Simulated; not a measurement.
# F8Be4I3, PBEsol: a self-consistent calculation at fixed positions

Program: an electronic-structure code (development build), plane waves with its own PAW datasets. The system is an isolated atom, molecule or cluster in a periodic box.

## Input

Lengths are in Å, energies in eV and positions fractional. Keys for the starting density, mixing and convergence are left out.

```yaml
crystal:
  lattice:
    - [14.809536, 0.0, 0.0]
    - [0.0, 13.822766, 0.0]
    - [0.0, 0.0, 15.037272]
  atoms:
    - { symbol: F, position: [0.507735577, 0.683852364, 0.350383986] }
    - { symbol: F, position: [0.704917508, 0.641528476, 0.513538776] }
    - { symbol: Be, position: [0.661147054, 0.637930891, 0.592683376] }
    - { symbol: F, position: [0.295082492, 0.486736537, 0.457659138] }
    - { symbol: F, position: [0.484489575, 0.445215835, 0.626249175] }
    - { symbol: Be, position: [0.445224375, 0.437161642, 0.709386465] }
    - { symbol: F, position: [0.512150308, 0.36568679, 0.290613535] }
    - { symbol: F, position: [0.514921649, 0.501421737, 0.494808062] }
    - { symbol: Be, position: [0.663995, 0.316147636, 0.543538348] }
    - { symbol: F, position: [0.602860731, 0.565533284, 0.598328761] }
    - { symbol: Be, position: [0.560980226, 0.487845564, 0.570301468] }
    - { symbol: F, position: [0.628228493, 0.417488649, 0.56612886] }
    - { symbol: I, position: [0.390977485, 0.651879964, 0.497526955] }
    - { symbol: I, position: [0.622193781, 0.525613808, 0.327771796] }
    - { symbol: I, position: [0.396122361, 0.327221508, 0.443389157] }
kpoints:
  mp_grid: { grid: [1, 1, 1], shift: [0.0, 0.0, 0.0] }
magnetization:
  spin_polarized: false
scf:
  occupations: { method: fermi_dirac }
  lower_state_search: "off"
hamiltonian:
  pseudopotentials: { kind: paw }
  xc: pbesol
basis:
  ecutwfc: 420
```

## Result

- Free energy: -29048.1539 eV per cell, -1936.5436 eV per atom (its zero depends on the PAW datasets)
- Energy extrapolated to zero smearing: -29047.7414 eV per cell
- Valence electrons: 115
- k-points at the start of the run: 1
- Spin: not polarised

Electrons near each atom are the smooth valence density's integral over a sphere (radii in Å: F 0.96, Be 1.31, I 1.40). The spheres may overlap, only waves up to 11 Å⁻¹ are summed, and the values aren't ionic charges.

| Atom | Electrons |
|---|---|
| F 1 | 6.45 |
| F 2 | 6.76 |
| Be 3 | 6.08 |
| F 4 | 6.46 |
| F 5 | 6.85 |
| Be 6 | 3.21 |
| F 7 | 6.45 |
| F 8 | 6.84 |
| Be 9 | 2.17 |
| F 10 | 6.99 |
| Be 11 | 10.00 |
| F 12 | 6.86 |
| I 13 | 14.81 |
| I 14 | 14.78 |
| I 15 | 14.80 |

Long-wave Fourier components of the smooth valence density, as its integral over the cell times exp(-iG·r), in electrons:

| h k l | d, Å | Re | Im |
|---|---|---|---|
| 0 0 1 | 15.037 | -88.6 | -19.6 |
| 1 0 0 | 14.809 | -85.2 | 3.66 |
| 0 1 0 | 13.823 | -83.4 | 3.38 |
| 1 0 1 | 10.552 | 63.7 | 18.1 |
| 1 0 -1 | 10.552 | 63.2 | -12.6 |
| 0 1 1 | 10.177 | 62.0 | 6.76 |
| 0 1 -1 | 10.177 | 64.0 | -17.0 |
| 1 1 0 | 10.105 | 54.4 | -7.98 |
| 1 -1 0 | 10.105 | 68.4 | -8.11 |
| 1 1 1 | 8.387 | -41.9 | -0.83 |
| 1 1 -1 | 8.387 | -37.5 | 8.02 |
| 1 -1 1 | 8.387 | -53.0 | -11.7 |
| 1 -1 -1 | 8.387 | -47.4 | 11.5 |
| 0 0 2 | 7.519 | 38.1 | 14.2 |

This state isn't known to be the ground state.
